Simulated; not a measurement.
# Ag2Al2S4, r2SCAN: a self-consistent calculation at fixed positions

Program: an electronic-structure code (development build), plane waves with its own PAW datasets. The cell is a known structure type with other elements put in, at an estimated volume, with no exact symmetry. It was generated, and needn't be a real material.

## Input

Lengths are in Å, energies in eV and positions fractional. Keys for the starting density, mixing and convergence are left out.

```yaml
crystal:
  lattice:
    - [0.01681526, 5.46866111, 6.925e-05]
    - [5.47099587, 0.01681526, 0.07460468]
    - [2.67670239, 2.74267635, -4.82973656]
  atoms:
    - { symbol: Ag, position: [0.99608, 0.018485, 0.992851] }
    - { symbol: Ag, position: [0.743712, 0.263922, 0.50175] }
    - { symbol: Al, position: [0.497496, 0.483805, 0.000844] }
    - { symbol: Al, position: [0.244546, 0.752406, 0.492041] }
    - { symbol: S, position: [0.379548, 0.408082, 0.755897] }
    - { symbol: S, position: [0.558383, 0.12903, 0.259255] }
    - { symbol: S, position: [0.897476, 0.820348, 0.724784] }
    - { symbol: S, position: [0.191917, 0.612756, 0.252768] }
kpoints:
  mp_grid: { grid: [4, 4, 4], shift: [0.0, 0.0, 0.0] }
magnetization:
  spin_polarized: false
scf:
  occupations: { method: tetrahedron }
  lower_state_search: "off"
hamiltonian:
  pseudopotentials: { kind: paw }
  xc: r2scan
basis:
  ecutwfc: 500
```

## Result

- Free energy: -19917.0180 eV per cell, -2489.6273 eV per atom (its zero depends on the PAW datasets)
- Valence electrons: 68
- k-points at the start of the run: 36
- Spin: not polarised

Electrons near each atom are the smooth valence density's integral over a sphere (radii in Å: Ag 1.40, Al 1.40, S 1.32). The spheres may overlap, only waves up to 11 Å⁻¹ are summed, and the values aren't ionic charges.

| Atom | Electrons |
|---|---|
| Ag 1 | 18.14 |
| Ag 2 | 18.24 |
| Al 3 | 3.20 |
| Al 4 | 3.33 |
| S 5 | 5.79 |
| S 6 | 5.76 |
| S 7 | 5.73 |
| S 8 | 5.76 |

Long-wave Fourier components of the smooth valence density, as the integral over the cell of the density times exp(-iG·r), in electrons:

| h k l | d, Å | Re | Im |
|---|---|---|---|
| 0 0 1 | 4.866 | -0.88 | 0.76 |
| 0 1 0 | 4.825 | 10.9 | -15.2 |
| 1 0 1 | 4.768 | 12.1 | -11.1 |
| 1 0 0 | 4.767 | 11.7 | 11.9 |
| 0 1 1 | 4.713 | 13.6 | 11.0 |
| 1 1 1 | 3.879 | -0.05 | -0.17 |
| 1 -1 0 | 3.855 | 0.29 | -0.88 |
| 1 1 0 | 3.062 | 26.6 | 8.97 |
| 1 -1 1 | 3.051 | 27.1 | 14.2 |
| 1 1 2 | 3.005 | 26.5 | -10.8 |
| 1 -1 -1 | 2.994 | 25.0 | -6.48 |
| 0 1 -1 | 2.824 | 13.3 | 10.2 |
| 1 0 2 | 2.790 | 13.3 | 13.7 |
| 1 0 -1 | 2.790 | 13.2 | -13.8 |

This state isn't known to be the ground state.
